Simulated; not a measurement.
# NBrH4C, r2SCAN: a self-consistent calculation at fixed positions

Program: an electronic-structure code (development build), plane waves with its own PAW datasets. The cell is a crystal's, with a point defect. It was generated, and needn't be a real material.

## Input

Lengths are in Å, energies in eV and positions fractional. Keys for the starting density, mixing and convergence are left out.

```yaml
crystal:
  lattice:
    - [4.183452, 0.02108, -0.014042]
    - [0.02108, 4.216371, 0.049086]
    - [-0.014042, 0.049086, 4.284147]
  atoms:
    - { symbol: "N", position: [0.002655, 0.006252, 0.01067] }
    - { symbol: Br, position: [0.488761, 0.499064, 0.497795] }
    - { symbol: H, position: [0.148981, 0.143619, 0.145117] }
    - { symbol: H, position: [0.150378, 0.857642, 0.85103] }
    - { symbol: H, position: [0.852191, 0.848213, 0.1476] }
    - { symbol: H, position: [0.850013, 0.147849, 0.856308] }
    - { symbol: C, position: [0.037896, 0.535587, 0.129206] }
kpoints:
  mp_grid: { grid: [4, 4, 4], shift: [0.0, 0.0, 0.0] }
magnetization:
  spin_polarized: false
scf:
  occupations: { method: tetrahedron }
  lower_state_search: "off"
hamiltonian:
  pseudopotentials: { kind: paw }
  xc: r2scan
basis:
  ecutwfc: 500
```

## Result

- Free energy: -3486.6869 eV per cell, -498.0981 eV per atom (its zero depends on the PAW datasets)
- Valence electrons: 20
- k-points at the start of the run: 36
- Spin: not polarised

Electrons near each atom are the smooth valence density's integral over a sphere (radii in Å: N 1.02, Br 1.40, H 0.66, C 1.06). The spheres may overlap, only waves up to 11 Å⁻¹ are summed, and the values aren't ionic charges.

| Atom | Electrons |
|---|---|
| N 1 | 5.51 |
| Br 2 | 5.98 |
| H 3 | 0.93 |
| H 4 | 0.77 |
| H 5 | 0.87 |
| H 6 | 0.82 |
| C 7 | 3.28 |

Long-wave Fourier components of the smooth valence density, as its integral over the cell times exp(-iG·r), in electrons:

| h k l | d, Å | Re | Im |
|---|---|---|---|
| 0 0 1 | 4.283 | 3.32 | -2.50 |
| 0 1 0 | 4.215 | -1.82 | 0.47 |
| 1 0 0 | 4.183 | 4.19 | -1.09 |
| 0 1 1 | 3.040 | 5.96 | 1.56 |
| 1 0 -1 | 3.003 | 8.79 | 1.50 |
| 1 1 0 | 2.985 | 4.85 | 1.00 |
| 1 0 1 | 2.983 | 8.23 | -2.01 |
| 0 1 -1 | 2.970 | 4.99 | -1.23 |
| 1 -1 0 | 2.954 | 4.69 | 0.27 |
| 1 1 1 | 2.462 | 0.97 | 1.97 |
| 1 -1 -1 | 2.456 | 0.52 | -0.06 |
| 1 1 -1 | 2.436 | 0.00 | -1.52 |
| 1 -1 1 | 2.408 | 0.34 | 0.15 |
| 0 0 2 | 2.142 | 3.06 | -1.47 |

This state isn't known to be the ground state.
